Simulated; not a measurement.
# Ge2C6N6, a composed functional: a self-consistent calculation at fixed positions

Program: an electronic-structure code (development build), plane waves with its own PAW datasets. The cell is a known structure type with other elements put in, at an estimated volume. It was generated, and needn't be a real material.

## Input

Lengths are in Å, energies in eV and positions fractional. Keys for the starting density, mixing and convergence are left out.

```yaml
crystal:
  lattice:
    - [4.503525, 3.381319, 0.0]
    - [4.503525, -3.381319, 0.0]
    - [1.698079, 0.0, -8.575927]
  atoms:
    - { symbol: Ge, position: [0.2904, 0.2904, 0.7384] }
    - { symbol: Ge, position: [0.7096, 0.7096, 0.2616] }
    - { symbol: C, position: [0.439, 0.019, 0.638] }
    - { symbol: C, position: [0.981, 0.561, 0.362] }
    - { symbol: "N", position: [0.379, 0.987, 0.051] }
    - { symbol: "N", position: [0.013, 0.621, 0.949] }
    - { symbol: C, position: [0.99, 0.236, 0.745] }
    - { symbol: C, position: [0.764, 0.01, 0.255] }
    - { symbol: "N", position: [0.795, 0.221, 0.755] }
    - { symbol: "N", position: [0.779, 0.205, 0.245] }
    - { symbol: "N", position: [0.515, 0.861, 0.557] }
    - { symbol: "N", position: [0.139, 0.485, 0.443] }
    - { symbol: C, position: [0.348, 0.078, 0.93] }
    - { symbol: C, position: [0.922, 0.652, 0.07] }
kpoints:
  mp_grid: { grid: [4, 4, 2], shift: [0.5, 0.5, 0.5] }
magnetization:
  spin_polarized: false
scf:
  occupations: { method: fermi_dirac }
  lower_state_search: "off"
hamiltonian:
  pseudopotentials: { kind: paw }
  xc: { exchange: pbe, correlation: lda }
basis:
  ecutwfc: 420
```

## Result

- Free energy: -12530.1952 eV per cell, -895.0139 eV per atom (its zero depends on the PAW datasets)
- Energy extrapolated to zero smearing: -12530.1146 eV per cell
- Valence electrons: 82
- k-points at the start of the run: 10
- Spin: not polarised

Electrons near each atom are the smooth valence density's integral over a sphere (radii in Å: Ge 1.40, C 1.06, N 1.02). The spheres may overlap, only waves up to 11 Å⁻¹ are summed, and the values aren't ionic charges.

| Atom | Electrons |
|---|---|
| Ge 1 | 13.73 |
| Ge 2 | 13.73 |
| C 3 | 4.76 |
| C 4 | 4.76 |
| N 5 | 5.37 |
| N 6 | 5.37 |
| C 7 | 5.00 |
| C 8 | 5.00 |
| N 9 | 5.38 |
| N 10 | 5.38 |
| N 11 | 5.24 |
| N 12 | 5.24 |
| C 13 | 4.87 |
| C 14 | 4.87 |

Long-wave Fourier components of the smooth valence density, as its integral over the cell times exp(-iG·r), in electrons:

| h k l | d, Å | Re | Im |
|---|---|---|---|
| 0 0 1 | 8.576 | 0.22 | 0.00 |
| 0 1 0 | 5.370 | 0.49 | -3.72 |
| 1 0 0 | 5.370 | 0.49 | 3.72 |
| 0 1 1 | 4.814 | 29.9 | 4.19 |
| 1 0 1 | 4.814 | 29.9 | -4.19 |
| 1 1 0 | 4.418 | -33.4 | 0.00 |
| 0 1 -1 | 4.327 | -21.8 | -2.56 |
| 1 0 -1 | 4.327 | -21.8 | 2.56 |
| 0 0 2 | 4.288 | -20.7 | 0.00 |
| 1 1 1 | 4.280 | -0.92 | 0.00 |
| 1 1 -1 | 3.649 | 2.71 | 0.00 |
| 0 1 2 | 3.562 | -0.16 | 5.04 |
| 1 0 2 | 3.562 | -0.16 | -5.04 |
| 1 1 2 | 3.428 | -5.51 | 0.00 |

This state isn't known to be the ground state.
